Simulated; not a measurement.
# I4Mg2Ag2, RPBE with spin-orbit coupling: a self-consistent calculation at fixed positions

Program: an electronic-structure code (development build), plane waves with its own PAW datasets. The cell is a known structure type with other elements put in, at an estimated volume. It was generated, and needn't be a real material.

## Input

Lengths are in Å, energies in eV and positions fractional. Keys for the starting density, mixing and convergence are left out.

```yaml
crystal:
  lattice:
    - [-3.997088, 3.997088, 3.671187]
    - [3.997088, -3.997088, 3.671187]
    - [3.997088, 3.997088, -3.671187]
  atoms:
    - { symbol: I, position: [0.682, 0.182, 0.864] }
    - { symbol: I, position: [0.182, 0.318, 0.5] }
    - { symbol: I, position: [0.318, 0.818, 0.136] }
    - { symbol: I, position: [0.818, 0.682, 0.5] }
    - { symbol: Mg, position: [0.25, 0.25, 0.0] }
    - { symbol: Mg, position: [0.75, 0.75, 0.0] }
    - { symbol: Ag, position: [0.25, 0.75, 0.5] }
    - { symbol: Ag, position: [0.75, 0.25, 0.5] }
kpoints:
  mp_grid: { grid: [4, 4, 3], shift: [0.5, 0.5, 0.5] }
magnetization:
  noncollinear: true
  spin_orbit: true
scf:
  occupations: { method: fermi_dirac, width: 0.0122 }
hamiltonian:
  pseudopotentials: { kind: paw_fr }
  xc: rpbe
basis:
  ecutwfc: 420
```

## Result

- Free energy: -49156.3779 eV per cell, -6144.5472 eV per atom (its zero depends on the PAW datasets)
- Energy extrapolated to zero smearing: -49156.3760 eV per cell
- Valence electrons: 126
- k-points at the start of the run: 16
- Spin: spinor wavefunctions, with every site's spin moment under 0.01 μB

Electrons near each atom are the smooth valence density's integral over a sphere (radii in Å: I 1.40, Mg 1.40, Ag 1.40). The spheres may overlap, only waves up to 11 Å⁻¹ are summed, and the values aren't ionic charges.

| Atom | Electrons |
|---|---|
| I 1 | 15.13 |
| I 2 | 15.13 |
| I 3 | 15.13 |
| I 4 | 15.13 |
| Mg 5 | 8.62 |
| Mg 6 | 8.62 |
| Ag 7 | 18.09 |
| Ag 8 | 18.09 |

Long-wave Fourier components of the smooth valence density, as its integral over the cell times exp(-iG·r), in electrons:

| h k l | d, Å | Re | Im |
|---|---|---|---|
| 0 0 1 | 5.653 | -26.0 | 0.00 |
| 1 -1 0 | 5.653 | -26.0 | 0.00 |
| 1 -1 1 | 3.997 | 12.9 | 0.00 |
| 1 -1 -1 | 3.997 | 12.9 | 0.00 |
| 1 1 -1 | 3.671 | 3.44 | 0.00 |
| 1 0 -2 | 3.214 | 29.4 | 0.00 |
| 1 -2 0 | 3.214 | -29.4 | 0.00 |
| 2 -1 -1 | 3.214 | -29.4 | 0.00 |
| 0 1 1 | 3.214 | 29.4 | 0.00 |
| 0 1 -2 | 3.214 | -29.4 | 0.00 |
| 1 0 1 | 3.214 | -29.4 | 0.00 |
| 1 -2 1 | 3.214 | 29.4 | 0.00 |
| 2 -1 0 | 3.214 | 29.4 | 0.00 |
| 0 2 -1 | 3.079 | 4.53 | 0.00 |

A later search on this cell and these settings reached a state 1.6 meV per atom lower, so the state above isn't the ground state.
